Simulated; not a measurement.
# Ba2Gd2Cu2Se6, r2SCAN: a self-consistent calculation at fixed positions

Program: an electronic-structure code (development build), plane waves with its own PAW datasets. The cell is a slab in vacuum. It was generated, and needn't be a real material.

## Input

Lengths are in Å, energies in eV and positions fractional. Keys for the starting density, mixing and convergence are left out.

```yaml
crystal:
  lattice:
    - [7.457324, 0.0, 0.0]
    - [1.26111, 11.675929, 0.0]
    - [0.0, 0.0, 14.012431]
  atoms:
    - { symbol: Ba, position: [0.527859, 0.758219, 0.027667] }
    - { symbol: Ba, position: [0.508342, 0.263003, 0.029895] }
    - { symbol: Gd, position: [0.01738, 0.009351, 0.027932] }
    - { symbol: Gd, position: [0.088609, 0.574555, 0.169086] }
    - { symbol: Cu, position: [0.188731, 0.85201, 0.224658] }
    - { symbol: Cu, position: [0.98813, 0.299252, 0.104283] }
    - { symbol: Se, position: [0.347454, 0.006737, 0.142486] }
    - { symbol: Se, position: [0.772594, 0.476687, 0.078788] }
    - { symbol: Se, position: [0.829422, 0.14884, 0.185862] }
    - { symbol: Se, position: [0.400869, 0.680309, 0.247626] }
    - { symbol: Se, position: [0.917654, 0.804636, 0.112958] }
    - { symbol: Se, position: [0.248004, 0.344889, 0.215088] }
kpoints:
  mp_grid: { grid: [3, 2, 1], shift: [0.5, 0.5, 0.0] }
magnetization:
  spin_polarized: false
scf:
  occupations: { method: fermi_dirac, width: 0.035 }
  lower_state_search: standard
hamiltonian:
  pseudopotentials: { kind: paw }
  xc: r2scan
basis:
  ecutwfc: 500
```

## Result

- Free energy: -76746.0683 eV per cell, -6395.5057 eV per atom (its zero depends on the PAW datasets)
- Energy extrapolated to zero smearing: -76746.0469 eV per cell
- Valence electrons: 190
- k-points at the start of the run: 3
- Spin: not polarised

Electrons near each atom are the smooth valence density's integral over a sphere (radii in Å: Ba 1.40, Gd 1.40, Cu 1.40, Se 1.40). The spheres may overlap, only waves up to 11 Å⁻¹ are summed, and the values aren't ionic charges.

| Atom | Electrons |
|---|---|
| Ba 1 | 7.28 |
| Ba 2 | 7.28 |
| Gd 3 | 15.79 |
| Gd 4 | 15.69 |
| Cu 5 | 18.22 |
| Cu 6 | 18.27 |
| Se 7 | 14.92 |
| Se 8 | 14.96 |
| Se 9 | 14.87 |
| Se 10 | 14.93 |
| Se 11 | 15.05 |
| Se 12 | 14.91 |

Long-wave Fourier components of the smooth valence density, as its integral over the cell times exp(-iG·r), in electrons:

| h k l | d, Å | Re | Im |
|---|---|---|---|
| 0 0 1 | 14.012 | 107 | -128 |
| 0 1 0 | 11.676 | 6.18 | 4.25 |
| 0 1 1 | 8.970 | 15.8 | -6.74 |
| 0 1 -1 | 8.970 | -0.18 | -8.41 |
| 1 0 0 | 7.414 | 40.2 | -24.1 |
| 0 0 2 | 7.006 | -22.8 | -107 |
| 1 1 0 | 6.587 | 23.3 | -20.3 |
| 1 0 1 | 6.553 | -0.18 | -18.7 |
| 1 0 -1 | 6.553 | 62.8 | 33.2 |
| 0 1 2 | 6.008 | -1.41 | -16.7 |
| 0 1 -2 | 6.008 | 15.4 | -13.5 |
| 1 -1 0 | 5.975 | -12.4 | 1.79 |
| 1 1 1 | 5.961 | -2.57 | -32.9 |
| 1 1 -1 | 5.961 | 13.2 | -1.53 |

This state isn't known to be the ground state.
